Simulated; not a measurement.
# Tl6Yb2, PBE: a self-consistent calculation at fixed positions

Program: an electronic-structure code (development build), plane waves with its own PAW datasets. The cell is strained, with displaced atoms. It was generated, and needn't be a real material.

## Input

Lengths are in Å, energies in eV and positions fractional. Keys for the starting density, mixing and convergence are left out.

```yaml
crystal:
  lattice:
    - [4.755348, 0.059896, -4.797537]
    - [0.051202, 4.702265, -0.008693]
    - [4.661851, 0.042509, 4.70404]
  atoms:
    - { symbol: Tl, position: [0.24762, 0.487626, 0.73983] }
    - { symbol: Tl, position: [0.75269, 0.495429, 0.244451] }
    - { symbol: Tl, position: [0.991419, 0.997357, 0.506429] }
    - { symbol: Tl, position: [0.501756, 0.003584, 0.996567] }
    - { symbol: Tl, position: [0.25185, 0.489955, 0.248933] }
    - { symbol: Tl, position: [0.754758, 0.509165, 0.749375] }
    - { symbol: Yb, position: [0.999944, 0.977007, 0.997179] }
    - { symbol: Yb, position: [0.512394, 0.997482, 0.50946] }
kpoints:
  mp_grid: { grid: [3, 4, 3], shift: [0.0, 0.5, 0.0] }
magnetization:
  spin_polarized: false
scf:
  occupations: { method: fermi_dirac }
  lower_state_search: "off"
hamiltonian:
  pseudopotentials: { kind: paw }
  xc: pbe
basis:
  ecutwfc: 420
```

## Result

- Free energy: -96256.4567 eV per cell, -12032.0571 eV per atom (its zero depends on the PAW datasets)
- Energy extrapolated to zero smearing: -96256.3338 eV per cell
- Valence electrons: 126
- k-points at the start of the run: 18
- Spin: not polarised

Electrons near each atom are the smooth valence density's integral over a sphere (radii in Å: Tl 1.40, Yb 1.40). The spheres may overlap, only waves up to 11 Å⁻¹ are summed, and the values aren't ionic charges.

| Atom | Electrons |
|---|---|
| Tl 1 | 11.33 |
| Tl 2 | 11.33 |
| Tl 3 | 11.34 |
| Tl 4 | 11.33 |
| Tl 5 | 11.32 |
| Tl 6 | 11.36 |
| Yb 7 | 22.02 |
| Yb 8 | 22.02 |

Long-wave Fourier components of the smooth valence density, as its integral over the cell times exp(-iG·r), in electrons:

| h k l | d, Å | Re | Im |
|---|---|---|---|
| 1 0 0 | 6.754 | 0.61 | 2.44 |
| 0 0 1 | 6.622 | -0.25 | 2.36 |
| 1 0 -1 | 4.750 | 20.6 | -0.85 |
| 1 0 1 | 4.707 | 20.2 | -1.38 |
| 0 1 0 | 4.701 | 20.3 | 2.06 |
| 1 1 0 | 3.892 | -2.09 | 4.77 |
| 0 1 1 | 3.857 | -0.63 | 4.10 |
| 1 -1 0 | 3.826 | 0.92 | -0.74 |
| 0 1 -1 | 3.810 | 0.75 | 0.09 |
| 2 0 0 | 3.377 | 19.2 | -1.37 |
| 1 1 1 | 3.363 | 19.1 | -1.20 |
| 1 1 -1 | 3.347 | 19.3 | 2.14 |
| 1 -1 -1 | 3.336 | 19.1 | -5.07 |
| 0 0 2 | 3.311 | 19.2 | -3.40 |

This state isn't known to be the ground state.
